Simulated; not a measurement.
# Br2Ba2H2, PBE: a self-consistent calculation at fixed positions

Program: an electronic-structure code (development build), plane waves with its own PAW datasets. The cell matches entry 1534959 of the Crystallography Open Database, at 0.987 times its volume per atom.

## Input

Lengths are in Å, energies in eV and positions fractional. Keys for the starting density, mixing and convergence are left out.

```yaml
crystal:
  lattice:
    - [4.512652, 0.0, 0.0]
    - [0.0, 4.512652, 0.0]
    - [0.0, 0.0, 7.358451]
  atoms:
    - { symbol: Br, position: [0.25, 0.25, 0.6556] }
    - { symbol: Br, position: [0.75, 0.75, 0.3444] }
    - { symbol: Ba, position: [0.25, 0.25, 0.196] }
    - { symbol: Ba, position: [0.75, 0.75, 0.804] }
    - { symbol: H, position: [0.75, 0.25, 0.0] }
    - { symbol: H, position: [0.25, 0.75, 0.0] }
kpoints:
  mp_grid: { grid: [4, 4, 3], shift: [0.0, 0.0, 0.0] }
magnetization:
  spin_polarized: false
scf:
  occupations: { method: fermi_dirac, width: 0.0894 }
  lower_state_search: "off"
hamiltonian:
  pseudopotentials: { kind: paw }
  xc: pbe
basis:
  ecutwfc: 420
```

## Result

- Free energy: -17505.8590 eV per cell, -2917.6432 eV per atom (its zero depends on the PAW datasets)
- Energy extrapolated to zero smearing: -17505.8590 eV per cell
- Valence electrons: 36
- k-points at the start of the run: 12
- Spin: not polarised

Electrons near each atom are the smooth valence density's integral over a sphere (radii in Å: Br 1.40, Ba 1.40, H 0.66). The spheres may overlap, only waves up to 11 Å⁻¹ are summed, and the values aren't ionic charges.

| Atom | Electrons |
|---|---|
| Br 1 | 6.12 |
| Br 2 | 6.12 |
| Ba 3 | 7.35 |
| Ba 4 | 7.35 |
| H 5 | 0.64 |
| H 6 | 0.64 |

Long-wave Fourier components of the smooth valence density, as its integral over the cell times exp(-iG·r), in electrons:

| h k l | d, Å | Re | Im |
|---|---|---|---|
| 0 0 1 | 7.359 | 0.60 | 0.00 |
| 0 1 1 | 3.847 | -2.45 | 0.00 |
| 0 1 -1 | 3.847 | 2.45 | 0.00 |
| 1 0 1 | 3.847 | -2.45 | 0.00 |
| 1 0 -1 | 3.847 | 2.45 | 0.00 |
| 0 0 2 | 3.679 | -8.38 | 0.00 |
| 1 1 0 | 3.191 | -12.4 | 0.00 |
| 1 -1 0 | 3.191 | 12.4 | 0.00 |
| 1 1 1 | 2.928 | 2.55 | 0.00 |
| 1 1 -1 | 2.928 | 2.55 | 0.00 |
| 1 -1 1 | 2.928 | -2.55 | 0.00 |
| 1 -1 -1 | 2.928 | -2.55 | 0.00 |
| 0 1 2 | 2.852 | -8.74 | 0.00 |
| 0 1 -2 | 2.852 | 8.74 | 0.00 |

This state isn't known to be the ground state.
